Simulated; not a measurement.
# KLaO2, HSE06 with spin-orbit coupling: a self-consistent calculation at fixed positions

Program: an electronic-structure code (development build), plane waves with its own PAW datasets. The cell is strained, with displaced atoms. It was generated, and needn't be a real material.

## Input

Lengths are in Å, energies in eV and positions fractional. Keys for the starting density, mixing and convergence are left out.

```yaml
crystal:
  lattice:
    - [3.776879, 0.055653, -0.015127]
    - [-1.840242, 3.261872, 0.059939]
    - [-1.897871, 1.170681, 6.37376]
  atoms:
    - { symbol: K, position: [0.014502, 0.972355, 0.976139] }
    - { symbol: La, position: [0.486308, 0.45075, 0.496136] }
    - { symbol: O, position: [0.201272, 0.703353, 0.674654] }
    - { symbol: O, position: [0.695243, 0.185815, 0.223045] }
kpoints:
  mp_grid: { grid: [3, 3, 2], shift: [0, 0, 0] }
magnetization:
  noncollinear: true
  spin_orbit: true
scf:
  occupations: { method: fermi_dirac, width: 0.1112 }
hamiltonian:
  pseudopotentials: { kind: paw_fr }
  xc: hse06
basis:
  ecutwfc: 420
```

## Result

The hybrid ran on the mesh above. Its free energy and density were then corrected to a 6×6×3 mesh, by adding the change that a PBE run showed between the two meshes.

- Free energy: -8930.7438 eV per cell, -2232.6860 eV per atom (its zero depends on the PAW datasets)
- Valence electrons: 32
- k-points at the start of the run: 10
- Spin: spinor wavefunctions, with every site's spin moment under 0.01 μB

Electrons near each atom are the smooth valence density's integral over a sphere (radii in Å: K 1.40, La 1.40, O 0.95). The spheres may overlap, only waves up to 11 Å⁻¹ are summed, and the values aren't ionic charges.

| Atom | Electrons |
|---|---|
| K 1 | 7.90 |
| La 2 | 8.10 |
| O 3 | 5.66 |
| O 4 | 5.56 |

Long-wave Fourier components of the smooth valence density, as the integral over the cell of the density times exp(-iG·r), in electrons:

| h k l | d, Å | Re | Im |
|---|---|---|---|
| 0 0 1 | 6.346 | -2.42 | 0.26 |
| 1 0 0 | 3.272 | 0.72 | -0.94 |
| 0 1 0 | 3.222 | 1.57 | -0.23 |
| 1 -1 -1 | 3.200 | 1.70 | -1.45 |
| 0 0 2 | 3.173 | 2.19 | -3.68 |
| 0 1 1 | 3.139 | 1.63 | -2.79 |
| 1 0 -1 | 3.124 | 0.01 | -1.03 |
| 1 -1 0 | 3.040 | -0.34 | -2.03 |
| 1 0 1 | 2.732 | 14.9 | 5.82 |
| 1 -1 -2 | 2.704 | 13.6 | -8.45 |
| 0 1 -1 | 2.665 | 15.9 | 1.26 |
| 0 1 2 | 2.529 | 2.15 | 2.62 |
| 1 0 -2 | 2.490 | 3.44 | -2.48 |
| 1 -1 1 | 2.437 | 2.83 | 0.51 |

This state isn't known to be the ground state.
